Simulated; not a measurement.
# Br2O2Pr2, PBE +U with spin-orbit coupling: a self-consistent calculation at fixed positions

Program: an electronic-structure code (development build), plane waves with its own PAW datasets. The cell is a known structure type with other elements put in, at an estimated volume. It was generated, and needn't be a real material.

## Input

Lengths are in Å, energies in eV and positions fractional. Keys for the starting density, mixing and convergence are left out.

```yaml
crystal:
  lattice:
    - [4.005387, 0.0, 0.0]
    - [0.0, 4.005387, 0.0]
    - [0.0, 0.0, 8.024988]
  atoms:
    - { symbol: Br, position: [0.5, 0.0, 0.655] }
    - { symbol: Br, position: [0.0, 0.5, 0.345] }
    - { symbol: O, position: [0.0, 0.0, 0.0] }
    - { symbol: O, position: [0.5, 0.5, 0.0] }
    - { symbol: Pr, position: [0.5, 0.0, 0.1464], spin: 2, spin_axis: [0.0, 0.0, 1.0] }
    - { symbol: Pr, position: [0.0, 0.5, 0.8536], spin: 2, spin_axis: [0.0, 0.0, 1.0] }
kpoints:
  mp_grid: { grid: [5, 5, 3], shift: [0.5, 0.5, 0.0] }
magnetization:
  noncollinear: true
  spin_orbit: true
scf:
  occupations: { method: fermi_dirac }
hamiltonian:
  pseudopotentials: { kind: paw_fr }
  xc: pbe
  hubbard:
    projectors: all-electron-ortho-atomic
    sites: [{ species: Pr, l: f, u_eff: 3.19 }]
basis:
  ecutwfc: 420
```

## Result

- Free energy: -20595.5572 eV per cell, -3432.5929 eV per atom (its zero depends on the PAW datasets)
- Energy extrapolated to zero smearing: -20595.5572 eV per cell
- Valence electrons: 52
- k-points at the start of the run: 12
- Spin: spinor wavefunctions
- Total spin moment of the cell: about (0.0, 0.0, 3.5) μB

Electrons near each atom are the smooth valence density's integral over a sphere (radii in Å: Br 1.40, O 0.95, Pr 1.40). The spheres may overlap, only waves up to 11 Å⁻¹ are summed, and the values aren't ionic charges. The spin moments are the program's own, under a smooth weight round each atom that overlaps its neighbours', so an atom can show some of a neighbour's spin and they needn't add up to the total.

| Atom | Electrons | Spin moment (x, y, z), μB |
|---|---|---|
| Br 1 | 6.11 | 0.00, 0.00, -0.01 |
| Br 2 | 6.11 | 0.00, 0.00, -0.01 |
| O 3 | 5.74 | 0.00, 0.00, 0.04 |
| O 4 | 5.74 | 0.00, 0.00, 0.04 |
| Pr 5 | 10.46 | 0.00, 0.00, 1.64 |
| Pr 6 | 10.46 | 0.00, 0.00, 1.64 |

Eigenvalues of the Hubbard occupation matrices (spin and orbital together):

- Pr 5 4f: 0.01 0.01 0.01 0.01 0.01 0.01 0.01 0.02 0.02 0.02 0.02 0.03 1.00 1.00
- Pr 6 4f: 0.01 0.01 0.01 0.01 0.01 0.01 0.01 0.02 0.02 0.02 0.02 0.03 1.00 1.00

Long-wave Fourier components of the smooth valence density, as its integral over the cell times exp(-iG·r), in electrons:

| h k l | d, Å | Re | Im |
|---|---|---|---|
| 0 0 1 | 8.025 | 18.3 | 0.00 |
| 0 0 2 | 4.013 | 3.22 | 0.00 |
| 0 1 1 | 3.584 | 0.00 | -4.71 |
| 0 1 -1 | 3.584 | 0.00 | 4.71 |
| 1 0 1 | 3.584 | 0.00 | 4.71 |
| 1 0 -1 | 3.584 | 0.00 | -4.71 |
| 0 1 2 | 2.835 | 0.00 | -14.8 |
| 0 1 -2 | 2.835 | 0.00 | 14.8 |
| 1 0 2 | 2.835 | 0.00 | 14.8 |
| 1 0 -2 | 2.835 | 0.00 | -14.8 |
| 1 1 0 | 2.832 | -6.69 | 0.00 |
| 1 -1 0 | 2.832 | -6.69 | 0.00 |
| 0 0 3 | 2.675 | 3.87 | 0.00 |
| 1 1 1 | 2.671 | 5.14 | 0.00 |

This state isn't known to be the ground state. An open f shell has many self-consistent states, and a run often ends in a higher one.
